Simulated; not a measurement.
# Pt2S4Cs4, r2SCAN: a self-consistent calculation at fixed positions

Program: an electronic-structure code (development build), plane waves with its own PAW datasets. The cell is a known structure type with other elements put in, at an estimated volume. It was generated, and needn't be a real material.

## Input

Lengths are in Å, energies in eV and positions fractional. Keys for the starting density, mixing and convergence are left out.

```yaml
crystal:
  lattice:
    - [0.0, 0.0, 6.390687]
    - [7.561417, 0.0, 0.0]
    - [3.780708, 6.865455, -3.195344]
  atoms:
    - { symbol: Pt, position: [0.25, 0.0, 0.0] }
    - { symbol: Pt, position: [0.75, 0.0, 0.0] }
    - { symbol: S, position: [0.9047, 0.2732, 0.8094] }
    - { symbol: S, position: [0.0953, 0.7268, 0.1906] }
    - { symbol: S, position: [0.5953, 0.0826, 0.1906] }
    - { symbol: S, position: [0.4047, 0.9174, 0.8094] }
    - { symbol: Cs, position: [0.1504, 0.1924, 0.3008] }
    - { symbol: Cs, position: [0.8496, 0.8076, 0.6992] }
    - { symbol: Cs, position: [0.3496, 0.4932, 0.6992] }
    - { symbol: Cs, position: [0.6504, 0.5068, 0.3008] }
kpoints:
  mp_grid: { grid: [3, 3, 3], shift: [0.0, 0.0, 0.5] }
magnetization:
  spin_polarized: false
scf:
  occupations: { method: fermi_dirac, width: 0.0289 }
  lower_state_search: "off"
hamiltonian:
  pseudopotentials: { kind: paw }
  xc: r2scan
basis:
  ecutwfc: 500
```

## Result

- Free energy: -51447.5894 eV per cell, -5144.7589 eV per atom (its zero depends on the PAW datasets)
- Energy extrapolated to zero smearing: -51447.5604 eV per cell
- Valence electrons: 96
- k-points at the start of the run: 8
- Spin: not polarised

Electrons near each atom are the smooth valence density's integral over a sphere (radii in Å: Pt 1.40, S 1.32, Cs 1.40). The spheres may overlap, only waves up to 11 Å⁻¹ are summed, and the values aren't ionic charges.

| Atom | Electrons |
|---|---|
| Pt 1 | 16.92 |
| Pt 2 | 16.92 |
| S 3 | 5.31 |
| S 4 | 5.31 |
| S 5 | 5.31 |
| S 6 | 5.31 |
| Cs 7 | 6.69 |
| Cs 8 | 6.69 |
| Cs 9 | 6.69 |
| Cs 10 | 6.69 |

Long-wave Fourier components of the smooth valence density, as its integral over the cell times exp(-iG·r), in electrons:

| h k l | d, Å | Re | Im |
|---|---|---|---|
| 0 0 1 | 6.865 | 31.4 | 0.00 |
| 0 1 1 | 6.623 | 30.8 | 0.00 |
| 0 1 0 | 6.623 | 30.8 | 0.00 |
| 1 1 1 | 3.978 | -1.71 | 0.00 |
| 1 1 -1 | 3.978 | 1.71 | 0.00 |
| 1 -1 0 | 3.978 | 1.71 | 0.00 |
| 1 -1 -2 | 3.978 | -1.71 | 0.00 |
| 0 1 2 | 3.916 | 34.2 | 0.00 |
| 0 1 -1 | 3.916 | 34.2 | 0.00 |
| 0 2 1 | 3.781 | 9.78 | 0.00 |
| 0 0 2 | 3.433 | 2.21 | 0.00 |
| 0 2 2 | 3.312 | 22.3 | 0.00 |
| 0 2 0 | 3.312 | 22.3 | 0.00 |
| 2 0 -1 | 3.195 | 2.19 | 0.00 |

This state isn't known to be the ground state.
